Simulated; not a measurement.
# Mo3Pd, a composed functional: a self-consistent calculation at fixed positions

Program: an electronic-structure code (development build), plane waves with its own PAW datasets. The cell is a known structure type with other elements put in, then strained and with its atoms displaced. It was generated, and needn't be a real material.

## Input

Lengths are in Å, energies in eV and positions fractional. Keys for the starting density, mixing and convergence are left out.

```yaml
crystal:
  lattice:
    - [3.916026, 0.006369, 0.002323]
    - [0.006369, 3.906678, 0.006698]
    - [0.002323, 0.006698, 3.9164]
  atoms:
    - { symbol: Mo, position: [0.989327, 0.497658, 0.462255] }
    - { symbol: Mo, position: [0.523009, 0.008978, 0.492835] }
    - { symbol: Mo, position: [0.493599, 0.520206, 0.920948] }
    - { symbol: Pd, position: [0.024041, 0.946725, 0.038641] }
kpoints:
  mp_grid: { grid: [5, 5, 5], shift: [0.0, 0.0, 0.0] }
magnetization:
  spin_polarized: false
scf:
  occupations: { method: methfessel_paxton, width: 0.0443 }
  lower_state_search: "off"
hamiltonian:
  pseudopotentials: { kind: paw }
  xc:
    exchange: { pbe: { weight: 1.0, kappa: 1.107, mu: 0.2789 } }
    correlation: pbesol
basis:
  ecutwfc: 420
```

## Result

- Free energy: -22054.9690 eV per cell, -5513.7422 eV per atom (its zero depends on the PAW datasets)
- Energy extrapolated to zero smearing: -22054.9687 eV per cell
- Valence electrons: 60
- k-points at the start of the run: 63
- Spin: not polarised

Electrons near each atom are the smooth valence density's integral over a sphere (radii in Å: Mo 1.40, Pd 1.40). The spheres may overlap, only waves up to 11 Å⁻¹ are summed, and the values aren't ionic charges.

| Atom | Electrons |
|---|---|
| Mo 1 | 13.01 |
| Mo 2 | 12.99 |
| Mo 3 | 13.01 |
| Pd 4 | 17.84 |

Long-wave Fourier components of the smooth valence density, as its integral over the cell times exp(-iG·r), in electrons:

| h k l | d, Å | Re | Im |
|---|---|---|---|
| 0 0 1 | 3.916 | 2.74 | -1.35 |
| 1 0 0 | 3.916 | 3.98 | -0.39 |
| 0 1 0 | 3.907 | 3.37 | 5.07 |
| 1 0 1 | 2.771 | 4.27 | -10.7 |
| 0 1 1 | 2.771 | 4.02 | 0.26 |
| 1 1 0 | 2.770 | 3.76 | 2.20 |
| 1 0 -1 | 2.768 | 4.47 | 4.03 |
| 1 -1 0 | 2.761 | 2.48 | -3.65 |
| 0 1 -1 | 2.761 | 3.26 | 9.27 |
| 1 1 1 | 2.265 | 24.1 | 2.48 |
| 1 -1 -1 | 2.258 | 24.1 | -5.52 |
| 1 1 -1 | 2.258 | 22.8 | -1.46 |
| 1 -1 1 | 2.255 | 21.1 | -1.22 |
| 0 0 2 | 1.958 | 16.4 | 2.41 |

This state isn't known to be the ground state.
